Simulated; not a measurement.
# Mo12As4, r2SCAN: a self-consistent calculation at fixed positions

Program: an electronic-structure code (development build), plane waves with its own PAW datasets. The cell is a known structure type with other elements put in, then strained and with its atoms displaced. It was generated, and needn't be a real material.

## Input

Lengths are in Å, energies in eV and positions fractional. Keys for the starting density, mixing and convergence are left out.

```yaml
crystal:
  lattice:
    - [0.001451, 0.000291, 4.967689]
    - [5.041772, -5.040747, 2.485021]
    - [5.040109, 5.040535, -2.482076]
  atoms:
    - { symbol: Mo, position: [0.388418, 0.035473, 0.205578] }
    - { symbol: Mo, position: [0.612003, 0.204581, 0.997364] }
    - { symbol: Mo, position: [0.128103, 0.988428, 0.786729] }
    - { symbol: Mo, position: [0.770311, 0.830772, 0.973674] }
    - { symbol: Mo, position: [0.560185, 0.000161, 0.607315] }
    - { symbol: Mo, position: [0.50396, 0.589437, 0.009273] }
    - { symbol: Mo, position: [0.023776, 0.997017, 0.422186] }
    - { symbol: Mo, position: [0.019064, 0.402952, 0.008449] }
    - { symbol: Mo, position: [0.488656, 0.382658, 0.368166] }
    - { symbol: Mo, position: [0.122654, 0.377579, 0.649218] }
    - { symbol: Mo, position: [0.47872, 0.653132, 0.64801] }
    - { symbol: Mo, position: [0.875152, 0.634635, 0.355301] }
    - { symbol: As, position: [0.048472, 0.308564, 0.292632] }
    - { symbol: As, position: [0.712001, 0.268537, 0.684982] }
    - { symbol: As, position: [0.054078, 0.685986, 0.735436] }
    - { symbol: As, position: [0.2414, 0.705981, 0.27558] }
kpoints:
  mp_grid: { grid: [4, 3, 3], shift: [0.5, 0.5, 0.5] }
magnetization:
  spin_polarized: false
scf:
  occupations: { method: fermi_dirac }
  lower_state_search: "off"
hamiltonian:
  pseudopotentials: { kind: paw }
  xc: r2scan
basis:
  ecutwfc: 500
```

## Result

- Free energy: -79064.9401 eV per cell, -4941.5588 eV per atom (its zero depends on the PAW datasets)
- Energy extrapolated to zero smearing: -79064.7405 eV per cell
- Valence electrons: 228
- k-points at the start of the run: 18
- Spin: not polarised

Electrons near each atom are the smooth valence density's integral over a sphere (radii in Å: Mo 1.40, As 1.40). The spheres may overlap, only waves up to 11 Å⁻¹ are summed, and the values aren't ionic charges.

| Atom | Electrons |
|---|---|
| Mo 1 | 12.62 |
| Mo 2 | 12.61 |
| Mo 3 | 12.89 |
| Mo 4 | 12.70 |
| Mo 5 | 12.87 |
| Mo 6 | 12.91 |
| Mo 7 | 12.79 |
| Mo 8 | 12.95 |
| Mo 9 | 13.04 |
| Mo 10 | 12.90 |
| Mo 11 | 12.87 |
| Mo 12 | 12.93 |
| As 13 | 15.19 |
| As 14 | 14.95 |
| As 15 | 15.10 |
| As 16 | 14.84 |

Long-wave Fourier components of the smooth valence density, as its integral over the cell times exp(-iG·r), in electrons:

| h k l | d, Å | Re | Im |
|---|---|---|---|
| 0 1 0 | 7.129 | -10.9 | -1.30 |
| 0 0 1 | 7.129 | -8.30 | 3.45 |
| 0 1 1 | 5.041 | -5.54 | 7.97 |
| 0 1 -1 | 5.041 | 2.38 | -4.02 |
| 1 1 0 | 4.457 | 3.06 | 4.36 |
| 1 0 0 | 4.456 | 8.16 | -6.00 |
| 1 1 -1 | 4.456 | 1.03 | -11.3 |
| 1 0 -1 | 4.455 | 6.57 | 10.1 |
| 0 2 0 | 3.564 | -9.28 | -2.33 |
| 0 0 2 | 3.564 | -20.1 | -1.28 |
| 1 1 1 | 3.340 | -15.5 | 8.70 |
| 1 2 0 | 3.340 | -7.76 | 7.20 |
| 1 0 1 | 3.339 | -19.5 | 8.81 |
| 1 2 -1 | 3.339 | -16.7 | 0.97 |

This state isn't known to be the ground state.
